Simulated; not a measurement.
# Sc6Os2C8, PBE: a self-consistent calculation at fixed positions

Program: an electronic-structure code (development build), plane waves with its own PAW datasets. The cell is strained, with displaced atoms. It was generated, and needn't be a real material.

## Input

Lengths are in Å, energies in eV and positions fractional. Keys for the starting density, mixing and convergence are left out.

```yaml
crystal:
  lattice:
    - [0.039843, 4.283427, -0.077669]
    - [6.392466, -2.084888, -0.009708]
    - [1.782229, 0.126595, -6.116597]
  atoms:
    - { symbol: Sc, position: [0.50496, 0.993819, 0.983289] }
    - { symbol: Sc, position: [0.525543, 0.019188, 0.506994] }
    - { symbol: Sc, position: [0.159806, 0.383639, 0.905852] }
    - { symbol: Sc, position: [0.803117, 0.604099, 0.102078] }
    - { symbol: Sc, position: [0.175988, 0.378611, 0.388562] }
    - { symbol: Sc, position: [0.79054, 0.59871, 0.579866] }
    - { symbol: Os, position: [0.973284, 0.998072, 0.748058] }
    - { symbol: Os, position: [0.995772, 0.013724, 0.268202] }
    - { symbol: C, position: [0.778676, 0.281149, 0.68064] }
    - { symbol: C, position: [0.530819, 0.726892, 0.309096] }
    - { symbol: C, position: [0.215472, 0.761062, 0.306711] }
    - { symbol: C, position: [0.458267, 0.278692, 0.681328] }
    - { symbol: C, position: [0.558392, 0.708073, 0.833581] }
    - { symbol: C, position: [0.801299, 0.257596, 0.20783] }
    - { symbol: C, position: [0.462477, 0.268805, 0.167309] }
    - { symbol: C, position: [0.178296, 0.732297, 0.831892] }
kpoints:
  mp_grid: { grid: [5, 3, 3], shift: [0.5, 0.0, 0.5] }
magnetization:
  spin_polarized: false
scf:
  occupations: { method: fermi_dirac }
  lower_state_search: "off"
hamiltonian:
  pseudopotentials: { kind: paw }
  xc: pbe
basis:
  ecutwfc: 420
```

## Result

- Free energy: -37593.5423 eV per cell, -2349.5964 eV per atom (its zero depends on the PAW datasets)
- Energy extrapolated to zero smearing: -37593.4629 eV per cell
- Valence electrons: 130
- k-points at the start of the run: 23
- Spin: not polarised

Electrons near each atom are the smooth valence density's integral over a sphere (radii in Å: Sc 1.40, Os 1.40, C 1.06). The spheres may overlap, only waves up to 11 Å⁻¹ are summed, and the values aren't ionic charges.

| Atom | Electrons |
|---|---|
| Sc 1 | 10.28 |
| Sc 2 | 10.38 |
| Sc 3 | 10.24 |
| Sc 4 | 10.43 |
| Sc 5 | 10.34 |
| Sc 6 | 10.38 |
| Os 7 | 15.32 |
| Os 8 | 15.42 |
| C 9 | 4.43 |
| C 10 | 4.20 |
| C 11 | 4.20 |
| C 12 | 4.36 |
| C 13 | 3.97 |
| C 14 | 4.35 |
| C 15 | 4.15 |
| C 16 | 3.95 |

Long-wave Fourier components of the smooth valence density, as its integral over the cell times exp(-iG·r), in electrons:

| h k l | d, Å | Re | Im |
|---|---|---|---|
| 0 1 0 | 6.143 | 13.9 | -3.41 |
| 0 0 1 | 6.100 | -1.16 | -0.98 |
| 0 1 1 | 5.125 | -2.58 | 3.44 |
| 1 0 0 | 4.051 | 11.7 | 5.54 |
| 1 -1 0 | 4.034 | 9.74 | 3.11 |
| 0 1 -1 | 3.816 | -0.86 | 0.99 |
| 1 0 1 | 3.595 | -2.69 | -3.67 |
| 1 -1 -1 | 3.462 | -2.19 | 1.88 |
| 1 -1 1 | 3.275 | -1.23 | 0.18 |
| 1 0 -1 | 3.191 | 1.57 | -0.82 |
| 0 2 1 | 3.127 | -3.38 | 4.17 |
| 0 1 2 | 3.110 | -9.88 | 4.53 |
| 0 2 0 | 3.071 | 17.9 | -1.47 |
| 0 0 2 | 3.050 | -8.93 | 3.73 |

This state isn't known to be the ground state.
